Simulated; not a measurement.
# EuCo2Al9, r2SCAN: a self-consistent calculation at fixed positions

Program: an electronic-structure code (development build), plane waves with its own PAW datasets. The cell is strained, with displaced atoms. It was generated, and needn't be a real material.

## Input

Lengths are in Å, energies in eV and positions fractional. Keys for the starting density, mixing and convergence are left out.

```yaml
crystal:
  lattice:
    - [7.862174, -0.005515, -0.019757]
    - [-3.935863, 6.71725, 0.010488]
    - [-0.009792, 0.000349, 3.907963]
  atoms:
    - { symbol: Eu, position: [0.984285, 0.998967, 0.0082] }
    - { symbol: Co, position: [0.343511, 0.655998, 0.02338] }
    - { symbol: Co, position: [0.658505, 0.341376, 0.005872] }
    - { symbol: Al, position: [0.507952, 7.0e-06, 0.981096] }
    - { symbol: Al, position: [0.49503, 0.479472, 0.008775] }
    - { symbol: Al, position: [0.988829, 0.494782, 0.002199] }
    - { symbol: Al, position: [0.222264, 0.421529, 0.517938] }
    - { symbol: Al, position: [0.786445, 0.204018, 0.489875] }
    - { symbol: Al, position: [0.568951, 0.765234, 0.502959] }
    - { symbol: Al, position: [0.795894, 0.585878, 0.488563] }
    - { symbol: Al, position: [0.218913, 0.778321, 0.488782] }
    - { symbol: Al, position: [0.434628, 0.208145, 0.510118] }
kpoints:
  mp_grid: { grid: [3, 3, 5], shift: [0.0, 0.5, 0.0] }
magnetization:
  spin_polarized: false
scf:
  occupations: { method: fermi_dirac, width: 0.0738 }
  lower_state_search: standard
hamiltonian:
  pseudopotentials: { kind: paw }
  xc: r2scan
basis:
  ecutwfc: 500
```

## Result

- Free energy: -23903.6715 eV per cell, -1991.9726 eV per atom (its zero depends on the PAW datasets)
- Energy extrapolated to zero smearing: -23903.6139 eV per cell
- Valence electrons: 78
- k-points at the start of the run: 23
- Spin: not polarised

Electrons near each atom are the smooth valence density's integral over a sphere (radii in Å: Eu 1.40, Co 1.39, Al 1.40). The spheres may overlap, only waves up to 11 Å⁻¹ are summed, and the values aren't ionic charges.

| Atom | Electrons |
|---|---|
| Eu 1 | 14.66 |
| Co 2 | 17.32 |
| Co 3 | 17.45 |
| Al 4 | 2.37 |
| Al 5 | 2.79 |
| Al 6 | 2.35 |
| Al 7 | 2.24 |
| Al 8 | 2.17 |
| Al 9 | 2.27 |
| Al 10 | 2.21 |
| Al 11 | 2.18 |
| Al 12 | 2.27 |

Long-wave Fourier components of the smooth valence density, as its integral over the cell times exp(-iG·r), in electrons:

| h k l | d, Å | Re | Im |
|---|---|---|---|
| 1 -1 0 | 6.789 | -1.87 | 1.51 |
| 1 0 0 | 6.781 | -7.23 | 1.75 |
| 0 1 0 | 6.715 | -7.10 | -0.19 |
| 2 -1 0 | 3.931 | 38.0 | 1.60 |
| 0 0 1 | 3.908 | 36.4 | -3.19 |
| 1 -2 0 | 3.892 | 37.7 | 0.52 |
| 1 1 0 | 3.888 | 38.4 | 1.54 |
| 2 -2 0 | 3.394 | -7.45 | 2.57 |
| 1 -1 -1 | 3.393 | -1.66 | 0.46 |
| 1 0 -1 | 3.392 | -3.33 | 0.67 |
| 2 0 0 | 3.390 | 0.33 | 2.52 |
| 1 -1 1 | 3.380 | 0.96 | 1.29 |
| 1 0 1 | 3.380 | -5.38 | 2.03 |
| 0 1 1 | 3.378 | -3.02 | 0.56 |

This state isn't known to be the ground state.
